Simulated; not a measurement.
# Pd2TeSi2, a composed functional: a self-consistent calculation at fixed positions

Program: an electronic-structure code (development build), plane waves with its own PAW datasets. The cell is a known structure type with other elements put in, at an estimated volume. It was generated, and needn't be a real material.

## Input

Lengths are in Å, energies in eV and positions fractional. Keys for the starting density, mixing and convergence are left out.

```yaml
crystal:
  lattice:
    - [0.0, 4.249864, 0.0]
    - [4.249864, 0.0, 0.0]
    - [2.124932, 2.124932, -5.03252]
  atoms:
    - { symbol: Pd, position: [0.75, 0.25, 0.5] }
    - { symbol: Pd, position: [0.25, 0.75, 0.5] }
    - { symbol: Te, position: [0.0, 0.0, 0.0] }
    - { symbol: Si, position: [0.38, 0.38, 0.24] }
    - { symbol: Si, position: [0.62, 0.62, 0.76] }
kpoints:
  mp_grid: { grid: [5, 5, 4], shift: [0.0, 0.0, 0.5] }
magnetization:
  spin_polarized: false
scf:
  occupations: { method: methfessel_paxton, width: 0.1027 }
  lower_state_search: "off"
hamiltonian:
  pseudopotentials: { kind: paw }
  xc: { exchange: rpbe, correlation: lda }
basis:
  ecutwfc: 420
```

## Result

- Free energy: -22419.0350 eV per cell, -4483.8070 eV per atom (its zero depends on the PAW datasets)
- Energy extrapolated to zero smearing: -22419.0348 eV per cell
- Valence electrons: 60
- k-points at the start of the run: 30
- Spin: not polarised

Electrons near each atom are the smooth valence density's integral over a sphere (radii in Å: Pd 1.40, Te 1.40, Si 1.40). The spheres may overlap, only waves up to 11 Å⁻¹ are summed, and the values aren't ionic charges.

| Atom | Electrons |
|---|---|
| Pd 1 | 17.44 |
| Pd 2 | 17.44 |
| Te 3 | 14.01 |
| Si 4 | 3.45 |
| Si 5 | 3.45 |

Long-wave Fourier components of the smooth valence density, as its integral over the cell times exp(-iG·r), in electrons:

| h k l | d, Å | Re | Im |
|---|---|---|---|
| 0 0 1 | 5.032 | -17.3 | 0.00 |
| 0 1 0 | 3.915 | 8.64 | 0.00 |
| 0 1 1 | 3.915 | 8.64 | 0.00 |
| 1 0 0 | 3.915 | 8.64 | 0.00 |
| 1 0 1 | 3.915 | 8.64 | 0.00 |
| 1 1 1 | 3.005 | -11.9 | 0.00 |
| 1 -1 0 | 3.005 | -11.9 | 0.00 |
| 0 1 2 | 2.633 | 9.15 | 0.00 |
| 0 1 -1 | 2.633 | 9.14 | 0.00 |
| 1 0 2 | 2.633 | 9.15 | 0.00 |
| 1 0 -1 | 2.633 | 9.14 | 0.00 |
| 1 1 0 | 2.580 | 28.6 | 0.00 |
| 1 1 2 | 2.580 | 28.6 | 0.00 |
| 1 -1 1 | 2.580 | 28.6 | 0.00 |

This state isn't known to be the ground state.
